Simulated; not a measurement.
# GeF, r2SCAN: a self-consistent calculation at fixed positions

Program: an electronic-structure code (development build), plane waves with its own PAW datasets. The cell is a known structure type with other elements put in, then strained and with its atoms displaced. It was generated, and needn't be a real material.

## Input

Lengths are in Å, energies in eV and positions fractional. Keys for the starting density, mixing and convergence are left out.

```yaml
crystal:
  lattice:
    - [-0.015428, 2.275091, 2.297221]
    - [2.269808, -0.007844, 2.289637]
    - [2.251483, 2.249182, 0.010481]
  atoms:
    - { symbol: Ge, position: [0.008299, 0.972709, 0.025012] }
    - { symbol: F, position: [0.523641, 0.470718, 0.522011] }
kpoints:
  mp_grid: { grid: [7, 7, 7], shift: [0.0, 0.0, 0.5] }
magnetization:
  spin_polarized: false
scf:
  occupations: { method: fermi_dirac }
  lower_state_search: "off"
hamiltonian:
  pseudopotentials: { kind: paw }
  xc: r2scan
basis:
  ecutwfc: 500
```

## Result

- Free energy: -5109.8782 eV per cell, -2554.9391 eV per atom (its zero depends on the PAW datasets)
- Energy extrapolated to zero smearing: -5109.8648 eV per cell
- Valence electrons: 21
- k-points at the start of the run: 172
- Spin: not polarised

Electrons near each atom are the smooth valence density's integral over a sphere (radii in Å: Ge 1.40, F 0.96). The spheres may overlap, only waves up to 11 Å⁻¹ are summed, and the values aren't ionic charges.

| Atom | Electrons |
|---|---|
| Ge 1 | 12.80 |
| F 2 | 6.75 |

Long-wave Fourier components of the smooth valence density, as its integral over the cell times exp(-iG·r), in electrons:

| h k l | d, Å | Re | Im |
|---|---|---|---|
| 1 0 0 | 2.645 | 3.95 | 0.27 |
| 0 1 0 | 2.633 | 3.84 | 0.60 |
| 1 1 1 | 2.621 | 3.89 | 0.17 |
| 0 0 1 | 2.605 | 3.79 | -0.69 |
| 1 1 0 | 2.288 | 12.6 | 1.12 |
| 0 1 1 | 2.268 | 12.6 | 0.32 |
| 1 0 1 | 2.266 | 12.2 | -2.95 |
| 2 1 1 | 1.616 | 8.98 | -1.30 |
| 1 -1 0 | 1.615 | 8.78 | -2.34 |
| 1 2 1 | 1.612 | 9.00 | 1.05 |
| 1 0 -1 | 1.610 | 9.02 | 0.60 |
| 0 1 -1 | 1.604 | 8.53 | 2.89 |
| 1 1 2 | 1.591 | 8.73 | -1.86 |
| 2 1 0 | 1.382 | 2.85 | 0.60 |

This state isn't known to be the ground state.
